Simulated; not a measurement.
# Sr4Fe2F2O6, r2SCAN: a self-consistent calculation at fixed positions

Program: an electronic-structure code (development build), plane waves with its own PAW datasets. The cell is a crystal's, with a point defect. It was generated, and needn't be a real material.

## Input

Lengths are in Å, energies in eV and positions fractional. Keys for the starting density, mixing and convergence are left out.

```yaml
crystal:
  lattice:
    - [3.744716, 0.017419, 0.003731]
    - [0.017419, 3.762536, 0.030907]
    - [0.012714, 0.105316, 12.87366]
  atoms:
    - { symbol: Sr, position: [0.219055, 0.212012, 0.116152] }
    - { symbol: Sr, position: [0.736426, 0.750458, 0.885097] }
    - { symbol: Sr, position: [0.254026, 0.220773, 0.392533] }
    - { symbol: Sr, position: [0.771133, 0.772656, 0.59533] }
    - { symbol: Fe, position: [0.764477, 0.763356, 0.279127] }
    - { symbol: F, position: [0.233726, 0.257076, 0.739078] }
    - { symbol: Fe, position: [0.744993, 0.737724, 0.081852] }
    - { symbol: F, position: [0.241194, 0.250964, 0.938666] }
    - { symbol: O, position: [0.26928, 0.771404, 0.243342] }
    - { symbol: O, position: [0.732082, 0.24196, 0.258865] }
    - { symbol: O, position: [0.776966, 0.19035, 0.772836] }
    - { symbol: O, position: [0.276833, 0.740559, 0.757328] }
    - { symbol: O, position: [0.747069, 0.762212, 0.41317] }
    - { symbol: O, position: [0.241251, 0.261765, 0.575979] }
kpoints:
  mp_grid: { grid: [5, 5, 2], shift: [0.0, 0.0, 0.5] }
magnetization:
  spin_polarized: false
scf:
  occupations: { method: fermi_dirac }
  lower_state_search: "off"
hamiltonian:
  pseudopotentials: { kind: paw }
  xc: r2scan
basis:
  ecutwfc: 500
```

## Result

- Free energy: -28217.8470 eV per cell, -2015.5605 eV per atom (its zero depends on the PAW datasets)
- Energy extrapolated to zero smearing: -28217.5828 eV per cell
- Valence electrons: 122
- k-points at the start of the run: 25
- Spin: not polarised

Electrons near each atom are the smooth valence density's integral over a sphere (radii in Å: Sr 1.40, Fe 1.40, F 0.96, O 0.95). The spheres may overlap, only waves up to 11 Å⁻¹ are summed, and the values aren't ionic charges.

| Atom | Electrons |
|---|---|
| Sr 1 | 8.44 |
| Sr 2 | 8.27 |
| Sr 3 | 8.22 |
| Sr 4 | 8.07 |
| Fe 5 | 17.26 |
| F 6 | 6.51 |
| Fe 7 | 15.61 |
| F 8 | 6.74 |
| O 9 | 5.74 |
| O 10 | 5.76 |
| O 11 | 5.45 |
| O 12 | 5.43 |
| O 13 | 5.78 |
| O 14 | 5.57 |

Long-wave Fourier components of the smooth valence density, as its integral over the cell times exp(-iG·r), in electrons:

| h k l | d, Å | Re | Im |
|---|---|---|---|
| 0 0 1 | 12.872 | 6.35 | -14.6 |
| 0 0 2 | 6.436 | -17.6 | -0.73 |
| 0 0 3 | 4.291 | 4.81 | -1.18 |
| 0 1 0 | 3.762 | 5.55 | 13.8 |
| 1 0 0 | 3.745 | 1.94 | 13.5 |
| 0 1 1 | 3.627 | 15.3 | 1.94 |
| 1 0 1 | 3.597 | 16.6 | 4.21 |
| 0 1 -1 | 3.595 | -17.9 | 5.38 |
| 1 0 -1 | 3.594 | -17.4 | 3.10 |
| 0 1 2 | 3.271 | -0.32 | -2.52 |
| 1 0 2 | 3.239 | -0.94 | -4.56 |
| 1 0 -2 | 3.234 | 0.88 | -1.65 |
| 0 1 -2 | 3.225 | -5.40 | -4.94 |
| 0 0 4 | 3.218 | 3.73 | -16.7 |

This state isn't known to be the ground state.
